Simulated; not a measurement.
# Lu4O10Si2, r2SCAN: a self-consistent calculation at fixed positions

Program: an electronic-structure code (development build), plane waves with its own PAW datasets. The cell is a known structure type with other elements put in, at an estimated volume. It was generated, and needn't be a real material.

## Input

Lengths are in Å, energies in eV and positions fractional. Keys for the starting density, mixing and convergence are left out.

```yaml
crystal:
  lattice:
    - [0.0, 5.207131, 0.0]
    - [7.425826, -2.603566, 0.0]
    - [0.0, 0.0, -5.09622]
  atoms:
    - { symbol: Lu, position: [0.38585, 0.33554, 0.75] }
    - { symbol: Lu, position: [0.61415, 0.66446, 0.25] }
    - { symbol: Lu, position: [0.05031, 0.66446, 0.75] }
    - { symbol: Lu, position: [0.94969, 0.33554, 0.25] }
    - { symbol: O, position: [0.579, 0.0, 0.471] }
    - { symbol: O, position: [0.421, 0.0, 0.971] }
    - { symbol: O, position: [0.2638, 0.1916, 0.334] }
    - { symbol: O, position: [0.7362, 0.8084, 0.834] }
    - { symbol: O, position: [0.0722, 0.8084, 0.334] }
    - { symbol: O, position: [0.9278, 0.1916, 0.834] }
    - { symbol: Si, position: [0.6862, 0.0, 0.7874] }
    - { symbol: Si, position: [0.3138, 0.0, 0.2874] }
    - { symbol: O, position: [0.735, 0.506, 0.525] }
    - { symbol: O, position: [0.265, 0.494, 0.025] }
    - { symbol: O, position: [0.229, 0.494, 0.525] }
    - { symbol: O, position: [0.771, 0.506, 0.025] }
kpoints:
  mp_grid: { grid: [4, 3, 4], shift: [0.0, 0.5, 0.0] }
magnetization:
  spin_polarized: false
scf:
  occupations: { method: fermi_dirac }
  lower_state_search: "off"
hamiltonian:
  pseudopotentials: { kind: paw }
  xc: r2scan
basis:
  ecutwfc: 500
```

## Result

- Free energy: -65966.8351 eV per cell, -4122.9272 eV per atom (its zero depends on the PAW datasets)
- Energy extrapolated to zero smearing: -65966.8351 eV per cell
- Valence electrons: 168
- k-points at the start of the run: 21
- Spin: not polarised

Electrons near each atom are the smooth valence density's integral over a sphere (radii in Å: Lu 1.40, O 0.95, Si 1.40). The spheres may overlap, only waves up to 11 Å⁻¹ are summed, and the values aren't ionic charges.

| Atom | Electrons |
|---|---|
| Lu 1 | 23.18 |
| Lu 2 | 23.18 |
| Lu 3 | 23.18 |
| Lu 4 | 23.18 |
| O 5 | 5.94 |
| O 6 | 5.94 |
| O 7 | 5.85 |
| O 8 | 5.85 |
| O 9 | 5.85 |
| O 10 | 5.85 |
| Si 11 | 6.76 |
| Si 12 | 6.76 |
| O 13 | 5.86 |
| O 14 | 5.86 |
| O 15 | 5.86 |
| O 16 | 5.86 |

Long-wave Fourier components of the smooth valence density, as its integral over the cell times exp(-iG·r), in electrons:

| h k l | d, Å | Re | Im |
|---|---|---|---|
| 0 1 0 | 7.426 | -44.8 | 0.00 |
| 1 0 0 | 4.914 | 6.50 | 0.00 |
| 1 -1 0 | 4.914 | 6.50 | 0.00 |
| 0 2 0 | 3.713 | -17.9 | 0.00 |
| 1 -2 0 | 3.588 | -28.2 | 0.00 |
| 1 1 0 | 3.588 | -28.2 | 0.00 |
| 1 0 1 | 3.537 | 22.2 | 3.18 |
| 1 0 -1 | 3.537 | -22.2 | 3.18 |
| 1 -1 1 | 3.537 | 22.2 | 3.18 |
| 1 -1 -1 | 3.537 | -22.2 | 3.18 |
| 1 -2 1 | 2.934 | -64.3 | -5.53 |
| 1 -2 -1 | 2.934 | 64.3 | -5.53 |
| 1 1 1 | 2.934 | -64.3 | -5.53 |
| 1 1 -1 | 2.934 | 64.3 | -5.53 |

This state isn't known to be the ground state.
